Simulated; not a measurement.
# MnCoO2, r2SCAN: a self-consistent calculation at fixed positions

Program: an electronic-structure code (development build), plane waves with its own PAW datasets. The cell is a known structure type with other elements put in, at an estimated volume. It was generated, and needn't be a real material.

## Input

Lengths are in Å, energies in eV and positions fractional. Keys for the starting density, mixing and convergence are left out.

```yaml
crystal:
  lattice:
    - [0.691979, -2.80665, 0.0]
    - [5.345879, 2.80665, 0.0]
    - [-0.691979, 1.318019, 2.477927]
  atoms:
    - { symbol: Mn, position: [0.0, 0.0, 0.0], spin: 4.5 }
    - { symbol: Co, position: [0.0, 0.5, 0.5], spin: 3.0 }
    - { symbol: O, position: [0.222, 0.333, 0.111] }
    - { symbol: O, position: [0.778, 0.667, 0.889] }
kpoints:
  mp_grid: { grid: [7, 3, 7], shift: [0.0, 0.5, 0.0] }
magnetization:
  spin_polarized: true
scf:
  occupations: { method: fermi_dirac }
hamiltonian:
  pseudopotentials: { kind: paw }
  xc: r2scan
basis:
  ecutwfc: 500
```

## Result

- Free energy: -10172.5481 eV per cell, -2543.1370 eV per atom (its zero depends on the PAW datasets)
- Energy extrapolated to zero smearing: -10172.5333 eV per cell
- Valence electrons: 44
- k-points at the start of the run: 44
- Spin: collinear
- Total spin moment of the cell: about 4.1 μB

Electrons near each atom are the smooth valence density's integral over a sphere (radii in Å: Mn 1.40, Co 1.39, O 0.95). The spheres may overlap, only waves up to 11 Å⁻¹ are summed, and the values aren't ionic charges. The spin moments are the program's own, from other spheres that don't overlap.

| Atom | Electrons | Spin moment, μB |
|---|---|---|
| Mn 1 | 14.52 | 3.33 |
| Co 2 | 17.71 | 0.16 |
| O 3 | 5.77 | -0.02 |
| O 4 | 5.77 | -0.02 |

Long-wave Fourier components of the smooth valence density, as its integral over the cell times exp(-iG·r), in electrons:

| h k l | d, Å | Re | Im |
|---|---|---|---|
| 0 1 0 | 5.803 | -7.61 | 0.00 |
| 0 2 0 | 2.901 | 18.1 | 0.00 |
| 0 0 1 | 2.478 | 3.74 | 0.00 |
| 1 -1 0 | 2.478 | 3.74 | 0.00 |
| 1 0 -1 | 2.478 | 3.74 | 0.00 |
| 0 1 -1 | 2.406 | 21.2 | 0.00 |
| 1 0 0 | 2.406 | 21.2 | 0.00 |
| 1 -1 -1 | 2.406 | 21.2 | 0.00 |
| 0 1 1 | 2.170 | 12.1 | 0.00 |
| 1 -2 0 | 2.170 | 12.1 | 0.00 |
| 1 1 -1 | 2.170 | 12.1 | 0.00 |
| 0 2 -1 | 2.033 | -7.85 | 0.00 |
| 1 1 0 | 2.033 | -7.85 | 0.00 |
| 1 -2 -1 | 2.033 | -7.85 | 0.00 |

This state isn't known to be the ground state.
